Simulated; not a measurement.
# AgO6TeBa2, BLYP: a self-consistent calculation at fixed positions

Program: an electronic-structure code (development build), plane waves with its own PAW datasets. The cell is a known structure type with other elements put in, then strained and with its atoms displaced. It was generated, and needn't be a real material.

## Input

Lengths are in Å, energies in eV and positions fractional. Keys for the starting density, mixing and convergence are left out.

```yaml
crystal:
  lattice:
    - [0.030771, 5.867211, -0.009738]
    - [5.662449, 0.030771, 0.014038]
    - [2.835759, 2.956518, -4.409973]
  atoms:
    - { symbol: Ag, position: [0.999118, 0.996635, 0.004156] }
    - { symbol: O, position: [0.243352, 0.250504, 0.004738] }
    - { symbol: O, position: [0.262025, 0.759409, 0.000796] }
    - { symbol: O, position: [0.759012, 0.737598, 0.992425] }
    - { symbol: O, position: [0.728355, 0.24233, 0.999117] }
    - { symbol: Te, position: [0.509484, 0.496738, 0.996475] }
    - { symbol: O, position: [0.279366, 0.27494, 0.447856] }
    - { symbol: O, position: [0.721377, 0.727005, 0.560889] }
    - { symbol: Ba, position: [0.749269, 0.254316, 0.493859] }
    - { symbol: Ba, position: [0.251897, 0.74595, 0.49505] }
kpoints:
  mp_grid: { grid: [4, 4, 4], shift: [0.5, 0.5, 0.5] }
magnetization:
  spin_polarized: false
scf:
  occupations: { method: fermi_dirac }
  lower_state_search: "off"
hamiltonian:
  pseudopotentials: { kind: paw }
  xc: blyp
basis:
  ecutwfc: 420
```

## Result

- Free energy: -29956.7668 eV per cell, -2995.6767 eV per atom (its zero depends on the PAW datasets)
- Energy extrapolated to zero smearing: -29956.7256 eV per cell
- Valence electrons: 91
- k-points at the start of the run: 32
- Spin: not polarised

Electrons near each atom are the smooth valence density's integral over a sphere (radii in Å: Ag 1.40, O 0.95, Te 1.40, Ba 1.40). The spheres may overlap, only waves up to 11 Å⁻¹ are summed, and the values aren't ionic charges.

| Atom | Electrons |
|---|---|
| Ag 1 | 18.30 |
| O 2 | 5.68 |
| O 3 | 5.68 |
| O 4 | 5.71 |
| O 5 | 5.75 |
| Te 6 | 14.88 |
| O 7 | 5.68 |
| O 8 | 5.72 |
| Ba 9 | 7.37 |
| Ba 10 | 7.37 |

Long-wave Fourier components of the smooth valence density, as its integral over the cell times exp(-iG·r), in electrons:

| h k l | d, Å | Re | Im |
|---|---|---|---|
| 1 0 1 | 4.893 | 0.71 | 0.15 |
| 1 0 0 | 4.878 | 0.86 | 0.76 |
| 0 1 0 | 4.776 | 1.74 | 0.08 |
| 0 1 1 | 4.755 | 1.41 | -0.53 |
| 0 0 1 | 4.412 | 26.9 | -0.17 |
| 1 1 1 | 4.096 | 25.8 | -1.03 |
| 1 -1 0 | 4.053 | 25.8 | -1.89 |
| 1 1 0 | 3.004 | 19.8 | -0.02 |
| 1 1 2 | 3.000 | 19.9 | 0.50 |
| 1 -1 1 | 2.994 | 19.8 | -1.27 |
| 1 -1 -1 | 2.976 | 19.8 | -2.10 |
| 2 0 1 | 2.933 | 19.2 | -1.64 |
| 0 2 1 | 2.831 | 18.3 | -0.03 |
| 1 0 2 | 2.633 | 6.01 | -0.65 |

This state isn't known to be the ground state.
